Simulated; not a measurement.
# C2Cl6F6Si2, PBEsol: a self-consistent calculation at fixed positions

Program: an electronic-structure code (development build), plane waves with its own PAW datasets. The cell is strained, with displaced atoms. It was generated, and needn't be a real material.

## Input

Lengths are in Å, energies in eV and positions fractional. Keys for the starting density, mixing and convergence are left out.

```yaml
crystal:
  lattice:
    - [5.745036, 4.721729, -0.185075]
    - [5.633934, -4.583856, -0.043721]
    - [0.410992, 0.097202, -5.904865]
  atoms:
    - { symbol: C, position: [0.351742, 0.357256, 0.248732] }
    - { symbol: C, position: [0.642228, 0.646465, 0.761641] }
    - { symbol: Cl, position: [0.300367, 0.946846, 0.191396] }
    - { symbol: Cl, position: [0.047285, 0.698319, 0.803196] }
    - { symbol: Cl, position: [0.699881, 0.047161, 0.813949] }
    - { symbol: Cl, position: [0.948969, 0.300999, 0.191879] }
    - { symbol: F, position: [0.373831, 0.369119, 0.023621] }
    - { symbol: F, position: [0.634246, 0.621185, 0.967407] }
    - { symbol: Cl, position: [0.172466, 0.169658, 0.642011] }
    - { symbol: Cl, position: [0.829112, 0.825998, 0.35628] }
    - { symbol: Si, position: [0.192285, 0.187592, 0.315622] }
    - { symbol: Si, position: [0.809843, 0.811439, 0.686158] }
    - { symbol: F, position: [0.518626, 0.285242, 0.320264] }
    - { symbol: F, position: [0.705807, 0.477145, 0.687083] }
    - { symbol: F, position: [0.482437, 0.706387, 0.680304] }
    - { symbol: F, position: [0.291988, 0.521778, 0.318483] }
kpoints:
  mp_grid: { grid: [3, 3, 3], shift: [0.0, 0.5, 0.0] }
magnetization:
  spin_polarized: false
scf:
  occupations: { method: fermi_dirac }
  lower_state_search: "off"
hamiltonian:
  pseudopotentials: { kind: paw }
  xc: pbesol
basis:
  ecutwfc: 420
```

## Result

- Free energy: -12908.3526 eV per cell, -806.7720 eV per atom (its zero depends on the PAW datasets)
- Energy extrapolated to zero smearing: -12908.3526 eV per cell
- Valence electrons: 100
- k-points at the start of the run: 14
- Spin: not polarised

Electrons near each atom are the smooth valence density's integral over a sphere (radii in Å: C 1.06, Cl 1.28, F 0.96, Si 1.40). The spheres may overlap, only waves up to 11 Å⁻¹ are summed, and the values aren't ionic charges.

| Atom | Electrons |
|---|---|
| C 1 | 6.06 |
| C 2 | 6.54 |
| Cl 3 | 6.36 |
| Cl 4 | 6.34 |
| Cl 5 | 6.38 |
| Cl 6 | 6.29 |
| F 7 | 6.88 |
| F 8 | 7.03 |
| Cl 9 | 6.38 |
| Cl 10 | 6.36 |
| Si 11 | 5.03 |
| Si 12 | 5.11 |
| F 13 | 6.85 |
| F 14 | 6.91 |
| F 15 | 6.90 |
| F 16 | 6.94 |

Long-wave Fourier components of the smooth valence density, as its integral over the cell times exp(-iG·r), in electrons:

| h k l | d, Å | Re | Im |
|---|---|---|---|
| 1 0 0 | 7.267 | -14.2 | 0.32 |
| 0 1 0 | 7.115 | -14.2 | -0.10 |
| 0 0 1 | 5.893 | 1.10 | 0.45 |
| 1 1 0 | 5.667 | -2.77 | 0.09 |
| 1 0 1 | 4.769 | -22.4 | 0.46 |
| 1 -1 0 | 4.650 | 24.1 | -0.79 |
| 0 1 1 | 4.613 | -22.0 | -0.86 |
| 0 1 -1 | 4.468 | 14.6 | 0.36 |
| 1 0 -1 | 4.407 | 15.1 | 1.08 |
| 1 1 1 | 4.279 | 13.9 | -0.04 |
| 1 1 -1 | 3.915 | -13.9 | -0.45 |
| 1 -1 1 | 3.706 | 0.23 | 0.46 |
| 2 0 0 | 3.633 | -7.72 | 0.03 |
| 1 -1 -1 | 3.598 | -0.04 | -1.27 |

This state isn't known to be the ground state.
